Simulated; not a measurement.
# Nd2P4Ni4, a composed functional: a self-consistent calculation at fixed positions

Program: an electronic-structure code (development build), plane waves with its own PAW datasets. The cell is strained, with displaced atoms. It was generated, and needn't be a real material.

## Input

Lengths are in Å, energies in eV and positions fractional. Keys for the starting density, mixing and convergence are left out.

```yaml
crystal:
  lattice:
    - [-1.939273, 1.979562, 4.680663]
    - [3.762098, -0.044973, -0.029781]
    - [1.849328, 5.865065, -4.687465]
  atoms:
    - { symbol: Nd, position: [0.998313, 0.974809, 0.030767] }
    - { symbol: Nd, position: [0.505399, 0.066051, 0.509478] }
    - { symbol: P, position: [0.096756, 0.430728, 0.305695] }
    - { symbol: P, position: [0.561624, 0.358275, 0.818559] }
    - { symbol: P, position: [0.41555, 0.583604, 0.167139] }
    - { symbol: P, position: [0.920592, 0.617583, 0.690621] }
    - { symbol: Ni, position: [0.142438, 0.208001, 0.666059] }
    - { symbol: Ni, position: [0.668173, 0.253908, 0.114313] }
    - { symbol: Ni, position: [0.366529, 0.76397, 0.861903] }
    - { symbol: Ni, position: [0.809293, 0.678585, 0.355569] }
kpoints:
  mp_grid: { grid: [4, 5, 3], shift: [0.0, 0.0, 0.0] }
magnetization:
  spin_polarized: false
scf:
  occupations: { method: tetrahedron }
  lower_state_search: "off"
hamiltonian:
  pseudopotentials: { kind: paw }
  xc:
    exchange: { pbe: { weight: 1.0, kappa: 1.055, mu: 0.1572 } }
    correlation: pbesol
total_charge: -2
basis:
  ecutwfc: 420
```

## Result

- Free energy: -40796.6105 eV per cell, -4079.6610 eV per atom (its zero depends on the PAW datasets)
- Valence electrons: 122
- k-points at the start of the run: 31
- Spin: not polarised

Electrons near each atom are the smooth valence density's integral over a sphere (radii in Å: Nd 1.40, P 1.39, Ni 1.38). The spheres may overlap, only waves up to 11 Å⁻¹ are summed, and the values aren't ionic charges.

| Atom | Electrons |
|---|---|
| Nd 1 | 12.08 |
| Nd 2 | 12.00 |
| P 3 | 5.29 |
| P 4 | 5.73 |
| P 5 | 5.50 |
| P 6 | 5.36 |
| Ni 7 | 18.51 |
| Ni 8 | 18.52 |
| Ni 9 | 18.61 |
| Ni 10 | 18.38 |

Long-wave Fourier components of the smooth valence density, as its integral over the cell times exp(-iG·r), in electrons:

| h k l | d, Å | Re | Im |
|---|---|---|---|
| 0 0 1 | 7.236 | 5.46 | 1.61 |
| 1 0 0 | 4.870 | -3.03 | 4.15 |
| 1 0 -1 | 4.667 | -40.9 | 1.05 |
| 0 0 2 | 3.618 | -2.33 | -3.03 |
| 1 0 1 | 3.613 | 26.0 | -1.69 |
| 1 -1 -1 | 3.507 | 3.91 | 4.56 |
| 0 1 0 | 3.470 | 5.86 | -3.03 |
| 1 -1 0 | 3.374 | -0.48 | -7.92 |
| 1 0 -2 | 3.374 | -6.33 | 13.6 |
| 0 1 1 | 3.299 | 5.16 | 10.3 |
| 0 1 -1 | 2.982 | 0.24 | -7.71 |
| 1 -1 -2 | 2.975 | -7.14 | -2.22 |
| 1 -1 1 | 2.747 | -32.5 | 6.05 |
| 0 1 2 | 2.683 | -32.7 | -11.2 |

This state isn't known to be the ground state.
